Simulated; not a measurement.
# Mn2W2O8, PBE +U: a self-consistent calculation at fixed positions

Program: an electronic-structure code (development build), plane waves with its own PAW datasets. The cell matches entry 9013908 of the Crystallography Open Database, at 0.995 times its volume per atom.

## Input

Lengths are in Å, energies in eV and positions fractional. Keys for the starting density, mixing and convergence are left out.

```yaml
crystal:
  lattice:
    - [4.82008379, 0.0, 0.0]
    - [0.0, 5.75191141, 0.0]
    - [-0.09926315, 0.0, 4.98812826]
  atoms:
    - { symbol: Mn, position: [0.5, 0.6849, 0.25], spin: 4.5 }
    - { symbol: Mn, position: [0.5, 0.3151, 0.75], spin: -4.5 }
    - { symbol: W, position: [0.0, 0.18, 0.25], spin: 1.0 }
    - { symbol: W, position: [0.0, 0.82, 0.75], spin: -1.0 }
    - { symbol: O, position: [0.211, 0.102, 0.941] }
    - { symbol: O, position: [0.789, 0.102, 0.559] }
    - { symbol: O, position: [0.789, 0.898, 0.059] }
    - { symbol: O, position: [0.211, 0.898, 0.441] }
    - { symbol: O, position: [0.25, 0.375, 0.392] }
    - { symbol: O, position: [0.75, 0.375, 0.108] }
    - { symbol: O, position: [0.75, 0.625, 0.608] }
    - { symbol: O, position: [0.25, 0.625, 0.892] }
kpoints:
  mp_grid: { grid: [4, 3, 4], shift: [0.0, 0.5, 0.0] }
magnetization:
  spin_polarized: true
scf:
  occupations: { method: fermi_dirac }
hamiltonian:
  pseudopotentials: { kind: paw }
  xc: pbe
  hubbard:
    projectors: atomic
    sites:
      - { species: Mn, l: d, u: 7.6, j: 0.46 }
      - { species: W, l: d, u: 1.79, j: 0.92 }
basis:
  ecutwfc: 420
```

## Result

- Free energy: -33105.2549 eV per cell, -2758.7712 eV per atom (its zero depends on the PAW datasets)
- Energy extrapolated to zero smearing: -33105.2549 eV per cell
- Valence electrons: 106
- k-points at the start of the run: 20
- Spin: collinear
- Total spin moment of the cell: about 0.0 μB

Electrons near each atom are the smooth valence density's integral over a sphere (radii in Å: Mn 1.40, W 1.40, O 0.95). The spheres may overlap, only waves up to 11 Å⁻¹ are summed, and the values aren't ionic charges. The spin moments are the program's own, from other spheres that don't overlap.

| Atom | Electrons | Spin moment, μB |
|---|---|---|
| Mn 1 | 14.06 | 4.21 |
| Mn 2 | 14.06 | -4.21 |
| W 3 | 13.68 | -0.01 |
| W 4 | 13.68 | 0.01 |
| O 5 | 5.80 | 0.01 |
| O 6 | 5.80 | 0.01 |
| O 7 | 5.80 | -0.01 |
| O 8 | 5.80 | -0.01 |
| O 9 | 5.81 | 0.00 |
| O 10 | 5.81 | 0.00 |
| O 11 | 5.81 | 0.00 |
| O 12 | 5.81 | 0.00 |

Long-wave Fourier components of the smooth valence density, as its integral over the cell times exp(-iG·r), in electrons:

| h k l | d, Å | Re | Im |
|---|---|---|---|
| 0 1 0 | 5.752 | 1.23 | 0.00 |
| 1 0 0 | 4.819 | 0.81 | 0.00 |
| 0 1 1 | 3.768 | 0.61 | 0.00 |
| 0 1 -1 | 3.768 | -0.61 | 0.00 |
| 1 1 0 | 3.694 | 20.2 | 0.00 |
| 1 -1 0 | 3.694 | 20.2 | 0.00 |
| 1 1 -1 | 2.990 | 30.8 | 0.00 |
| 1 -1 -1 | 2.990 | -30.8 | 0.00 |
| 1 1 1 | 2.947 | -30.2 | 0.00 |
| 1 -1 1 | 2.947 | 30.2 | 0.00 |
| 0 2 0 | 2.876 | -17.5 | 0.00 |
| 0 0 2 | 2.494 | -14.8 | 0.00 |
| 0 2 1 | 2.491 | -6.90 | 0.00 |
| 0 2 -1 | 2.491 | 6.90 | 0.00 |

This state isn't known to be the ground state.
